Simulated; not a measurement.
# F6PtZn, PBEsol: a self-consistent calculation at fixed positions

Program: an electronic-structure code (development build), plane waves with its own PAW datasets. The cell is a crystal's, with a point defect. It was generated, and needn't be a real material. It carries a charge of -1 e.

## Input

Lengths are in Å, energies in eV and positions fractional. Keys for the starting density, mixing and convergence are left out.

```yaml
crystal:
  lattice:
    - [2.42964, 4.148797, -0.013548]
    - [-2.495235, 4.186669, 0.017479]
    - [-0.006738, -2.776397, 4.5177]
  atoms:
    - { symbol: F, position: [0.234296, 0.624971, 0.767442] }
    - { symbol: F, position: [0.89673, 0.24227, 0.766662] }
    - { symbol: F, position: [0.635814, 0.917299, 0.781258] }
    - { symbol: F, position: [0.737402, 0.370586, 0.213232] }
    - { symbol: F, position: [0.073883, 0.753794, 0.211573] }
    - { symbol: F, position: [0.361448, 0.106022, 0.21678] }
    - { symbol: Pt, position: [0.979109, 0.016971, 0.997655] }
    - { symbol: Zn, position: [0.504152, 0.485057, 0.49202] }
kpoints:
  mp_grid: { grid: [5, 5, 4], shift: [0.0, 0.0, 0.0] }
magnetization:
  spin_polarized: false
scf:
  occupations: { method: fermi_dirac }
  lower_state_search: "off"
hamiltonian:
  pseudopotentials: { kind: paw }
  xc: pbesol
total_charge: -1
basis:
  ecutwfc: 420
```

## Result

- Free energy: -20451.9883 eV per cell, -2556.4985 eV per atom (its zero depends on the PAW datasets)
- Energy extrapolated to zero smearing: -20451.9481 eV per cell
- Valence electrons: 73
- k-points at the start of the run: 51
- Spin: not polarised

Electrons near each atom are the smooth valence density's integral over a sphere (radii in Å: F 0.96, Pt 1.40, Zn 1.40). The spheres may overlap, only waves up to 11 Å⁻¹ are summed, and the values aren't ionic charges.

| Atom | Electrons |
|---|---|
| F 1 | 6.79 |
| F 2 | 6.89 |
| F 3 | 7.00 |
| F 4 | 6.91 |
| F 5 | 6.83 |
| F 6 | 6.88 |
| Pt 7 | 19.65 |
| Zn 8 | 11.71 |

Long-wave Fourier components of the smooth valence density, as the integral over the cell of the density times exp(-iG·r), in electrons:

| h k l | d, Å | Re | Im |
|---|---|---|---|
| 0 0 1 | 4.519 | 10.9 | 0.00 |
| 0 1 0 | 4.085 | 5.62 | -3.12 |
| 1 0 0 | 4.010 | 5.98 | 2.80 |
| 1 1 -1 | 3.982 | 5.51 | -0.01 |
| 0 1 -1 | 3.594 | 25.1 | -1.40 |
| 1 0 -1 | 3.594 | 24.7 | 0.60 |
| 1 1 0 | 3.551 | 24.7 | 3.19 |
| 0 1 1 | 2.669 | 15.1 | 0.68 |
| 1 1 -2 | 2.628 | 14.6 | -0.72 |
| 1 0 1 | 2.627 | 14.4 | 2.28 |
| 1 -1 0 | 2.462 | 3.16 | 0.16 |
| 1 2 -1 | 2.436 | 3.01 | 0.26 |
| 2 1 -1 | 2.404 | 0.64 | 0.59 |
| 1 0 -2 | 2.291 | 0.20 | 2.03 |

This state isn't known to be the ground state.
